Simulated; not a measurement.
# Be4O4, r2SCAN: a self-consistent calculation at fixed positions

Program: an electronic-structure code (development build), plane waves with its own PAW datasets. The cell is a slab in vacuum. It was generated, and needn't be a real material.

## Input

Lengths are in Å, energies in eV and positions fractional. Keys for the starting density, mixing and convergence are left out.

```yaml
crystal:
  lattice:
    - [5.093816, 0.0, 0.0]
    - [-0.703647, 2.571705, 0.0]
    - [0.0, 0.0, 20.09038367]
  atoms:
    - { symbol: Be, position: [0.138793, 0.106174, 0.46260126] }
    - { symbol: Be, position: [0.354869, 0.71666, 0.56279789] }
    - { symbol: Be, position: [0.653982, 0.353899, 0.47992065] }
    - { symbol: Be, position: [0.880374, 0.937404, 0.57691201] }
    - { symbol: O, position: [0.424042, 0.263566, 0.42308799] }
    - { symbol: O, position: [0.643285, 0.84268, 0.52153027] }
    - { symbol: O, position: [0.976956, 0.533536, 0.44053472] }
    - { symbol: O, position: [0.164114, 0.10949, 0.53965153] }
kpoints:
  mp_grid: { grid: [4, 7, 1], shift: [0.0, 0.0, 0.0] }
magnetization:
  spin_polarized: false
scf:
  occupations: { method: fermi_dirac, width: 0.011 }
  lower_state_search: "off"
hamiltonian:
  pseudopotentials: { kind: paw }
  xc: r2scan
efield:
  axis: 3
  dipole_correction: true
  amplitude: -0.114
basis:
  ecutwfc: 500
```

## Result

- Free energy: -2650.4663 eV per cell, -331.3083 eV per atom (its zero depends on the PAW datasets)
- Energy extrapolated to zero smearing: -2650.4654 eV per cell
- Valence electrons: 32
- k-points at the start of the run: 15
- Spin: not polarised

Electrons near each atom are the smooth valence density's integral over a sphere (radii in Å: Be 1.31, O 0.95). The spheres may overlap, only waves up to 11 Å⁻¹ are summed, and the values aren't ionic charges.

| Atom | Electrons |
|---|---|
| Be 1 | 5.12 |
| Be 2 | 3.26 |
| Be 3 | 4.73 |
| Be 4 | 3.14 |
| O 5 | 5.54 |
| O 6 | 5.99 |
| O 7 | 5.77 |
| O 8 | 5.95 |

Long-wave Fourier components of the smooth valence density, as its integral over the cell times exp(-iG·r), in electrons:

| h k l | d, Å | Re | Im |
|---|---|---|---|
| 0 0 1 | 20.090 | -29.8 | -1.84 |
| 0 0 2 | 10.045 | 23.8 | 3.19 |
| 0 0 3 | 6.697 | -15.7 | -3.55 |
| 0 0 4 | 5.023 | 7.44 | 2.54 |
| 1 0 0 | 4.913 | 0.36 | -2.04 |
| 1 0 1 | 4.773 | -0.87 | 2.26 |
| 1 0 -1 | 4.773 | 0.06 | 1.21 |
| 1 0 2 | 4.414 | 1.14 | -1.57 |
| 1 0 -2 | 4.414 | -0.14 | -0.18 |
| 0 0 5 | 4.018 | -0.55 | -0.22 |
| 1 0 3 | 3.961 | -0.94 | -0.05 |
| 1 0 -3 | 3.961 | -0.13 | -0.71 |
| 1 0 4 | 3.512 | 0.21 | 2.26 |
| 1 0 -4 | 3.512 | 0.52 | 1.26 |

This state isn't known to be the ground state.
